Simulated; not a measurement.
# SPr, a composed functional: a self-consistent calculation at fixed positions

Program: an electronic-structure code (development build), plane waves with its own PAW datasets. The cell matches entry 1539494 of the Crystallography Open Database, at 0.990 times its volume per atom.

## Input

Lengths are in Å, energies in eV and positions fractional. Keys for the starting density, mixing and convergence are left out.

```yaml
crystal:
  lattice:
    - [0.0, 2.871408, 2.871408]
    - [2.871408, 0.0, 2.871408]
    - [2.871408, 2.871408, 0.0]
  atoms:
    - { symbol: S, position: [0.5, 0.5, 0.5] }
    - { symbol: Pr, position: [0.0, 0.0, 0.0] }
kpoints:
  mp_grid: { grid: [3, 3, 3], shift: [0, 0, 0] }
magnetization:
  spin_polarized: false
scf:
  occupations: { method: fermi_dirac }
hamiltonian:
  pseudopotentials: { kind: paw }
  xc: { exchange: pbesol, correlation: pbesol, exx: { coeff: 0.373 } }
basis:
  ecutwfc: 420
```

## Result

The hybrid ran on the mesh above. Its free energy and density were then corrected to a 5×5×5 mesh, by adding the change that a PBEsol run showed between the two meshes.

- Free energy: -7779.6785 eV per cell, -3889.8393 eV per atom (its zero depends on the PAW datasets)
- Valence electrons: 19
- Spin: not polarised

Electrons near each atom are the smooth valence density's integral over a sphere (radii in Å: S 1.32, Pr 1.40). The spheres may overlap, only waves up to 11 Å⁻¹ are summed, and the values aren't ionic charges.

| Atom | Electrons |
|---|---|
| S 1 | 5.48 |
| Pr 2 | 10.38 |

Long-wave Fourier components of the smooth valence density, as its integral over the cell times exp(-iG·r), in electrons:

| h k l | d, Å | Re | Im |
|---|---|---|---|
| 0 0 1 | 3.316 | 3.21 | 0.00 |
| 0 1 0 | 3.316 | 3.21 | 0.00 |
| 1 0 0 | 3.316 | 3.21 | 0.00 |
| 1 1 1 | 3.316 | 3.21 | 0.00 |
| 0 1 1 | 2.871 | 7.61 | 0.00 |
| 1 0 1 | 2.871 | 7.61 | 0.00 |
| 1 1 0 | 2.871 | 7.69 | 0.00 |
| 1 2 1 | 2.030 | 3.34 | 0.00 |
| 2 1 1 | 2.030 | 3.34 | 0.00 |
| 0 1 -1 | 2.030 | 3.34 | 0.00 |
| 1 0 -1 | 2.030 | 3.34 | 0.00 |
| 1 1 2 | 2.030 | 3.28 | 0.00 |
| 1 -1 0 | 2.030 | 3.28 | 0.00 |
| 0 1 2 | 1.732 | 1.13 | 0.00 |

A later search on this cell and these settings reached a state 198 meV per atom lower, so the state above isn't the ground state.
